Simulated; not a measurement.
# CrBaO3, LC-ωPBE: a self-consistent calculation at fixed positions

Program: an electronic-structure code (development build), plane waves with its own PAW datasets. The cell is a known structure type with other elements put in, at an estimated volume. It was generated, and needn't be a real material.

## Input

Lengths are in Å, energies in eV and positions fractional. Keys for the starting density, mixing and convergence are left out.

```yaml
crystal:
  lattice:
    - [4.0811323, 0.0, 0.0]
    - [0.0, 4.0811323, 0.0]
    - [0.0, 0.0, 4.0811323]
  atoms:
    - { symbol: Cr, position: [0.0, 0.0, 0.0], spin: 3.0 }
    - { symbol: Ba, position: [0.5, 0.5, 0.5] }
    - { symbol: O, position: [0.5, 0.0, 0.0] }
    - { symbol: O, position: [0.0, 0.5, 0.0] }
    - { symbol: O, position: [0.0, 0.0, 0.5] }
kpoints:
  mp_grid: { grid: [5, 5, 5], shift: [0, 0, 0] }
magnetization:
  spin_polarized: true
scf:
  occupations: { method: fermi_dirac }
hamiltonian:
  pseudopotentials: { kind: paw }
  xc: lc_wpbe
basis:
  ecutwfc: 420
```

## Result

- Free energy: -11032.8806 eV per cell, -2206.5761 eV per atom (its zero depends on the PAW datasets)
- Energy extrapolated to zero smearing: -11032.8806 eV per cell
- Valence electrons: 42
- k-points at the start of the run: 10
- Spin: collinear
- Total spin moment of the cell: about 2.0 μB

Electrons near each atom are the smooth valence density's integral over a sphere (radii in Å: Cr 1.40, Ba 1.40, O 0.95). The spheres may overlap, only waves up to 11 Å⁻¹ are summed, and the values aren't ionic charges. The spin moments are the program's own, from other spheres that don't overlap.

| Atom | Electrons | Spin moment, μB |
|---|---|---|
| Cr 1 | 13.43 | 1.80 |
| Ba 2 | 7.36 | 0.00 |
| O 3 | 5.66 | -0.02 |
| O 4 | 5.66 | -0.02 |
| O 5 | 5.66 | -0.02 |

Long-wave Fourier components of the smooth valence density, as the integral over the cell of the density times exp(-iG·r), in electrons:

| h k l | d, Å | Re | Im |
|---|---|---|---|
| 0 0 1 | 4.081 | 10.5 | 0.00 |
| 0 1 0 | 4.081 | 10.5 | 0.00 |
| 1 0 0 | 4.081 | 10.5 | 0.00 |
| 0 1 1 | 2.886 | 7.52 | 0.00 |
| 0 1 -1 | 2.886 | 7.59 | 0.00 |
| 1 0 1 | 2.886 | 7.52 | 0.00 |
| 1 0 -1 | 2.886 | 7.59 | 0.00 |
| 1 1 0 | 2.886 | 7.59 | 0.00 |
| 1 -1 0 | 2.886 | 7.52 | 0.00 |
| 1 1 1 | 2.356 | -5.43 | 0.00 |
| 1 1 -1 | 2.356 | -5.40 | 0.00 |
| 1 -1 1 | 2.356 | -5.43 | 0.00 |
| 1 -1 -1 | 2.356 | -5.43 | 0.00 |
| 0 0 2 | 2.041 | 16.9 | 0.00 |

This state isn't known to be the ground state. A hybrid can settle in a wrong state on a partly filled d or f shell, so these values are doubtful.
